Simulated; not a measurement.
# Mn2O4, PBE +U: a self-consistent calculation at fixed positions

Program: an electronic-structure code (development build), plane waves with its own PAW datasets. The cell is a known structure type with other elements put in, at an estimated volume. It was generated, and needn't be a real material.

## Input

Lengths are in Å, energies in eV and positions fractional. Keys for the starting density, mixing and convergence are left out.

```yaml
crystal:
  lattice:
    - [4.43665131, 0.0, 0.0]
    - [0.0, 4.43665131, 0.0]
    - [0.0, 0.0, 2.91644018]
  atoms:
    - { symbol: Mn, position: [0.0, 0.0, 0.0], spin: 3.0 }
    - { symbol: Mn, position: [0.5, 0.5, 0.5], spin: 3.0 }
    - { symbol: O, position: [0.304, 0.304, 0.0] }
    - { symbol: O, position: [0.696, 0.696, 0.0] }
    - { symbol: O, position: [0.804, 0.196, 0.5] }
    - { symbol: O, position: [0.196, 0.804, 0.5] }
kpoints:
  mp_grid: { grid: [4, 4, 6], shift: [0.5, 0.5, 0.5] }
magnetization:
  spin_polarized: true
scf:
  occupations: { method: fermi_dirac, width: 0.0176 }
hamiltonian:
  pseudopotentials: { kind: paw }
  xc: pbe
  hubbard:
    projectors: all-electron-ortho-atomic
    sites: [{ species: Mn, l: d, u_eff: 6.66 }]
basis:
  ecutwfc: 420
```

## Result

- Free energy: -10059.0701 eV per cell, -1676.5117 eV per atom (its zero depends on the PAW datasets)
- Energy extrapolated to zero smearing: -10059.0690 eV per cell
- Valence electrons: 54
- k-points at the start of the run: 9
- Spin: collinear
- Total spin moment of the cell: about 6.0 μB

Electrons near each atom are the smooth valence density's integral over a sphere (radii in Å: Mn 1.40, O 0.95). The spheres may overlap, only waves up to 11 Å⁻¹ are summed, and the values aren't ionic charges. The spin moments are the program's own, from other spheres that don't overlap.

| Atom | Electrons | Spin moment, μB |
|---|---|---|
| Mn 1 | 15.62 | 3.11 |
| Mn 2 | 15.62 | 3.11 |
| O 3 | 5.73 | -0.29 |
| O 4 | 5.73 | -0.29 |
| O 5 | 5.73 | -0.29 |
| O 6 | 5.73 | -0.29 |

Long-wave Fourier components of the smooth valence density, as its integral over the cell times exp(-iG·r), in electrons:

| h k l | d, Å | Re | Im |
|---|---|---|---|
| 1 1 0 | 3.137 | 22.7 | 0.00 |
| 1 -1 0 | 3.137 | 22.7 | 0.00 |
| 0 1 1 | 2.437 | 12.6 | 0.00 |
| 0 1 -1 | 2.437 | 12.6 | 0.00 |
| 1 0 1 | 2.437 | 12.6 | 0.00 |
| 1 0 -1 | 2.437 | 12.6 | 0.00 |
| 0 2 0 | 2.218 | 5.80 | 0.00 |
| 2 0 0 | 2.218 | 5.80 | 0.00 |
| 1 1 1 | 2.136 | -11.7 | 0.00 |
| 1 1 -1 | 2.136 | -11.7 | 0.00 |
| 1 -1 1 | 2.136 | 11.7 | 0.00 |
| 1 -1 -1 | 2.136 | 11.7 | 0.00 |
| 1 2 0 | 1.984 | 7.12 | 0.00 |
| 1 -2 0 | 1.984 | -7.12 | 0.00 |

This state isn't known to be the ground state.
